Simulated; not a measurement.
# Fe2W2O8, r2SCAN: a self-consistent calculation at fixed positions

Program: an electronic-structure code (development build), plane waves with its own PAW datasets. The cell is a known structure type with other elements put in, at an estimated volume. It was generated, and needn't be a real material.

## Input

Lengths are in Å, energies in eV and positions fractional. Keys for the starting density, mixing and convergence are left out.

```yaml
crystal:
  lattice:
    - [4.5350014, 0.0, 0.0]
    - [0.0, 5.48971833, 0.0]
    - [-0.07739881, 0.0, 4.76822388]
  atoms:
    - { symbol: Fe, position: [0.5, 0.675, 0.25] }
    - { symbol: Fe, position: [0.5, 0.325, 0.75] }
    - { symbol: W, position: [0.0, 0.1818, 0.25] }
    - { symbol: W, position: [0.0, 0.8182, 0.75] }
    - { symbol: O, position: [0.22, 0.106, 0.935] }
    - { symbol: O, position: [0.78, 0.106, 0.565] }
    - { symbol: O, position: [0.78, 0.894, 0.065] }
    - { symbol: O, position: [0.22, 0.894, 0.435] }
    - { symbol: O, position: [0.255, 0.377, 0.401] }
    - { symbol: O, position: [0.745, 0.377, 0.099] }
    - { symbol: O, position: [0.745, 0.623, 0.599] }
    - { symbol: O, position: [0.255, 0.623, 0.901] }
kpoints:
  mp_grid: { grid: [4, 4, 4], shift: [0.5, 0.5, 0.0] }
magnetization:
  spin_polarized: false
scf:
  occupations: { method: gaussian, width: 0.1503 }
  lower_state_search: "off"
hamiltonian:
  pseudopotentials: { kind: paw }
  xc: r2scan
basis:
  ecutwfc: 500
```

## Result

- Free energy: -34314.9114 eV per cell, -2859.5759 eV per atom (its zero depends on the PAW datasets)
- Energy extrapolated to zero smearing: -34314.9114 eV per cell
- Valence electrons: 108
- k-points at the start of the run: 16
- Spin: not polarised

Electrons near each atom are the smooth valence density's integral over a sphere (radii in Å: Fe 1.40, W 1.40, O 0.95). The spheres may overlap, only waves up to 11 Å⁻¹ are summed, and the values aren't ionic charges.

| Atom | Electrons |
|---|---|
| Fe 1 | 16.04 |
| Fe 2 | 16.04 |
| W 3 | 14.34 |
| W 4 | 14.34 |
| O 5 | 5.91 |
| O 6 | 5.91 |
| O 7 | 5.91 |
| O 8 | 5.91 |
| O 9 | 5.92 |
| O 10 | 5.92 |
| O 11 | 5.92 |
| O 12 | 5.92 |

Long-wave Fourier components of the smooth valence density, as the integral over the cell of the density times exp(-iG·r), in electrons:

| h k l | d, Å | Re | Im |
|---|---|---|---|
| 0 1 0 | 5.490 | -2.06 | 0.00 |
| 1 0 0 | 4.534 | -3.71 | 0.00 |
| 0 1 1 | 3.600 | 3.54 | 0.00 |
| 0 1 -1 | 3.600 | -3.54 | 0.00 |
| 1 1 0 | 3.496 | 21.2 | 0.00 |
| 1 -1 0 | 3.496 | 21.2 | 0.00 |
| 1 1 -1 | 2.836 | 30.9 | 0.00 |
| 1 -1 -1 | 2.836 | -30.9 | 0.00 |
| 1 1 1 | 2.803 | -30.3 | 0.00 |
| 1 -1 1 | 2.803 | 30.3 | 0.00 |
| 0 2 0 | 2.745 | -16.8 | 0.00 |
| 0 0 2 | 2.384 | -15.3 | 0.00 |
| 0 2 1 | 2.379 | -9.45 | 0.00 |
| 0 2 -1 | 2.379 | 9.45 | 0.00 |

This state isn't known to be the ground state. Spin polarisation was switched off, and a magnetic state may lie much lower.
